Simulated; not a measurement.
# Ge2O8Cd2Li4, r2SCAN: a self-consistent calculation at fixed positions

Program: an electronic-structure code (development build), plane waves with its own PAW datasets. The cell is strained, with displaced atoms. It was generated, and needn't be a real material.

## Input

Lengths are in Å, energies in eV and positions fractional. Keys for the starting density, mixing and convergence are left out.

```yaml
crystal:
  lattice:
    - [6.590001, 0.00995, -0.011769]
    - [0.008197, 5.431567, -0.020105]
    - [-0.009092, -0.018855, 5.078342]
  atoms:
    - { symbol: Ge, position: [0.456105, 0.179249, 0.004976] }
    - { symbol: Ge, position: [0.988729, 0.795813, 0.480614] }
    - { symbol: O, position: [0.497666, 0.220065, 0.394827] }
    - { symbol: O, position: [0.978668, 0.770956, 0.907807] }
    - { symbol: O, position: [0.263685, 0.332781, 0.884305] }
    - { symbol: O, position: [0.256411, 0.637779, 0.333765] }
    - { symbol: O, position: [0.676779, 0.335184, 0.914999] }
    - { symbol: O, position: [0.781338, 0.663739, 0.38141] }
    - { symbol: Cd, position: [0.025082, 0.156258, 0.006623] }
    - { symbol: Cd, position: [0.488749, 0.768166, 0.465111] }
    - { symbol: Li, position: [0.263065, 0.32475, 0.518176] }
    - { symbol: Li, position: [0.24814, 0.662207, 0.007526] }
    - { symbol: Li, position: [0.736213, 0.370574, 0.493879] }
    - { symbol: Li, position: [0.757928, 0.669767, 0.043661] }
    - { symbol: O, position: [0.968792, 0.168812, 0.464304] }
    - { symbol: O, position: [0.516044, 0.823168, 0.969664] }
kpoints:
  mp_grid: { grid: [3, 4, 4], shift: [0.5, 0.0, 0.0] }
magnetization:
  spin_polarized: false
scf:
  occupations: { method: fermi_dirac, width: 0.0135 }
  lower_state_search: "off"
hamiltonian:
  pseudopotentials: { kind: paw }
  xc: r2scan
basis:
  ecutwfc: 500
```

## Result

- Free energy: -30513.8693 eV per cell, -1907.1168 eV per atom (its zero depends on the PAW datasets)
- Energy extrapolated to zero smearing: -30513.8693 eV per cell
- Valence electrons: 128
- k-points at the start of the run: 26
- Spin: not polarised

Electrons near each atom are the smooth valence density's integral over a sphere (radii in Å: Ge 1.40, O 0.95, Cd 1.40, Li 1.40). The spheres may overlap, only waves up to 11 Å⁻¹ are summed, and the values aren't ionic charges.

| Atom | Electrons |
|---|---|
| Ge 1 | 14.56 |
| Ge 2 | 13.78 |
| O 3 | 5.67 |
| O 4 | 5.64 |
| O 5 | 5.96 |
| O 6 | 5.80 |
| O 7 | 5.73 |
| O 8 | 5.98 |
| Cd 9 | 18.90 |
| Cd 10 | 19.20 |
| Li 11 | 4.24 |
| Li 12 | 4.69 |
| Li 13 | 4.39 |
| Li 14 | 5.08 |
| O 15 | 5.58 |
| O 16 | 5.63 |

Long-wave Fourier components of the smooth valence density, as the integral over the cell of the density times exp(-iG·r), in electrons:

| h k l | d, Å | Re | Im |
|---|---|---|---|
| 1 0 0 | 6.590 | -2.45 | -4.79 |
| 0 1 0 | 5.431 | 9.73 | 3.17 |
| 0 0 1 | 5.078 | 2.89 | -9.33 |
| 1 1 0 | 4.197 | 0.55 | -5.22 |
| 1 -1 0 | 4.185 | 12.6 | 2.77 |
| 1 0 -1 | 4.029 | 5.34 | -9.61 |
| 1 0 1 | 4.016 | 5.61 | -2.23 |
| 0 1 -1 | 3.723 | -0.53 | -35.2 |
| 0 1 1 | 3.696 | 15.7 | -34.5 |
| 2 0 0 | 3.295 | 39.6 | 5.75 |
| 1 1 -1 | 3.248 | -1.67 | 1.40 |
| 1 -1 1 | 3.235 | 7.88 | -1.87 |
| 1 -1 -1 | 3.224 | 2.43 | -6.81 |
| 1 1 1 | 3.223 | -6.64 | -0.43 |

This state isn't known to be the ground state.
